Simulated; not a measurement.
# Na2Au2O4, PBE: a self-consistent calculation at fixed positions

Program: an electronic-structure code (development build), plane waves with its own PAW datasets. The cell is strained, with displaced atoms. It was generated, and needn't be a real material.

## Input

Lengths are in Å, energies in eV and positions fractional. Keys for the starting density, mixing and convergence are left out.

```yaml
crystal:
  lattice:
    - [3.974653, -0.004685, -0.001965]
    - [1.994166, -5.798492, -0.003612]
    - [0.002867, -0.002629, -5.786875]
  atoms:
    - { symbol: Na, position: [0.30393, 0.378015, 0.740494] }
    - { symbol: Na, position: [0.699209, 0.624715, 0.255169] }
    - { symbol: Au, position: [0.981063, 0.0409, 0.74835] }
    - { symbol: Au, position: [0.029909, 0.973211, 0.25566] }
    - { symbol: O, position: [0.121264, 0.758049, 0.993812] }
    - { symbol: O, position: [0.869832, 0.23464, 0.488608] }
    - { symbol: O, position: [0.868568, 0.238829, 0.010402] }
    - { symbol: O, position: [0.117752, 0.766917, 0.504944] }
kpoints:
  mp_grid: { grid: [5, 3, 3], shift: [0.5, 0.0, 0.5] }
magnetization:
  spin_polarized: false
scf:
  occupations: { method: fermi_dirac }
  lower_state_search: "off"
hamiltonian:
  pseudopotentials: { kind: paw }
  xc: pbe
basis:
  ecutwfc: 420
```

## Result

- Free energy: -31535.7221 eV per cell, -3941.9653 eV per atom (its zero depends on the PAW datasets)
- Energy extrapolated to zero smearing: -31535.7216 eV per cell
- Valence electrons: 80
- k-points at the start of the run: 23
- Spin: not polarised

Electrons near each atom are the smooth valence density's integral over a sphere (radii in Å: Na 1.40, Au 1.40, O 0.95). The spheres may overlap, only waves up to 11 Å⁻¹ are summed, and the values aren't ionic charges.

| Atom | Electrons |
|---|---|
| Na 1 | 8.26 |
| Na 2 | 8.26 |
| Au 3 | 18.39 |
| Au 4 | 18.42 |
| O 5 | 5.59 |
| O 6 | 5.69 |
| O 7 | 5.65 |
| O 8 | 5.67 |

Long-wave Fourier components of the smooth valence density, as the integral over the cell of the density times exp(-iG·r), in electrons:

| h k l | d, Å | Re | Im |
|---|---|---|---|
| 0 1 0 | 5.796 | 22.3 | -1.28 |
| 0 0 1 | 5.787 | -1.44 | -0.38 |
| 0 1 1 | 4.097 | 14.7 | -0.28 |
| 0 1 -1 | 4.093 | -15.9 | 0.46 |
| 1 1 0 | 3.763 | 36.0 | -1.44 |
| 1 0 0 | 3.757 | 36.2 | -0.39 |
| 1 1 1 | 3.156 | -11.9 | -0.23 |
| 1 1 -1 | 3.153 | 10.9 | 0.03 |
| 1 0 1 | 3.152 | 9.38 | 0.02 |
| 1 0 -1 | 3.150 | -10.3 | 0.37 |
| 0 2 0 | 2.898 | 3.34 | -1.91 |
| 0 0 2 | 2.893 | -18.1 | 0.33 |
| 1 2 0 | 2.774 | 22.7 | -3.26 |
| 1 -1 0 | 2.767 | 20.5 | -0.17 |

This state isn't known to be the ground state.
